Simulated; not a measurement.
# Pb8, a composed functional: a self-consistent calculation at fixed positions

Program: an electronic-structure code (development build), plane waves with its own PAW datasets. The cell is strained, with displaced atoms. It was generated, and needn't be a real material.

## Input

Lengths are in Å, energies in eV and positions fractional. Keys for the starting density, mixing and convergence are left out.

```yaml
crystal:
  lattice:
    - [-2.457398, 4.886087, 2.381238]
    - [4.924695, -0.044073, 4.860521]
    - [4.899683, 4.888062, -0.019061]
  atoms:
    - { symbol: Pb, position: [0.984353, 0.993515, 0.024043] }
    - { symbol: Pb, position: [0.995766, 0.018445, 0.455127] }
    - { symbol: Pb, position: [0.002112, 0.505454, 0.002095] }
    - { symbol: Pb, position: [0.927369, 0.476874, 0.510483] }
    - { symbol: Pb, position: [0.495682, 0.764616, 0.975621] }
    - { symbol: Pb, position: [0.51402, 0.791376, 0.485668] }
    - { symbol: Pb, position: [0.501559, 0.260001, 0.991277] }
    - { symbol: Pb, position: [0.482749, 0.262233, 0.500626] }
kpoints:
  mp_grid: { grid: [3, 3, 3], shift: [0.5, 0.5, 0.0] }
magnetization:
  spin_polarized: false
scf:
  occupations: { method: fermi_dirac }
  lower_state_search: "off"
hamiltonian:
  pseudopotentials: { kind: paw }
  xc: { exchange: { rpbe: 0.6, b88: 0.4 }, correlation: lyp }
basis:
  ecutwfc: 420
```

## Result

- Free energy: -95338.9289 eV per cell, -11917.3661 eV per atom (its zero depends on the PAW datasets)
- Energy extrapolated to zero smearing: -95338.8669 eV per cell
- Valence electrons: 112
- k-points at the start of the run: 14
- Spin: not polarised

Electrons near each atom are the smooth valence density's integral over a sphere (radii in Å: Pb 1.40). The spheres may overlap, only waves up to 11 Å⁻¹ are summed, and the values aren't ionic charges.

| Atom | Electrons |
|---|---|
| Pb 1 | 12.06 |
| Pb 2 | 12.07 |
| Pb 3 | 12.03 |
| Pb 4 | 12.07 |
| Pb 5 | 12.02 |
| Pb 6 | 12.07 |
| Pb 7 | 12.05 |
| Pb 8 | 12.05 |

Long-wave Fourier components of the smooth valence density, as its integral over the cell times exp(-iG·r), in electrons:

| h k l | d, Å | Re | Im |
|---|---|---|---|
| 0 1 1 | 5.909 | -1.76 | -1.61 |
| 0 1 0 | 5.890 | 2.46 | -2.51 |
| 0 0 1 | 5.647 | 0.22 | -2.90 |
| 1 0 0 | 5.609 | -1.10 | 5.85 |
| 1 0 1 | 4.898 | 1.42 | -9.45 |
| 1 -1 0 | 4.520 | -0.17 | -1.33 |
| 1 1 1 | 4.444 | 2.75 | 3.47 |
| 1 -1 -1 | 3.774 | -1.42 | 6.09 |
| 1 1 0 | 3.720 | -1.82 | -3.72 |
| 0 2 1 | 3.459 | -0.68 | -7.67 |
| 1 0 -1 | 3.438 | 1.05 | 1.07 |
| 1 -1 1 | 3.326 | -0.21 | -2.38 |
| 0 1 2 | 3.312 | -2.47 | 1.63 |
| 1 1 2 | 3.302 | 0.00 | -0.33 |

This state isn't known to be the ground state.
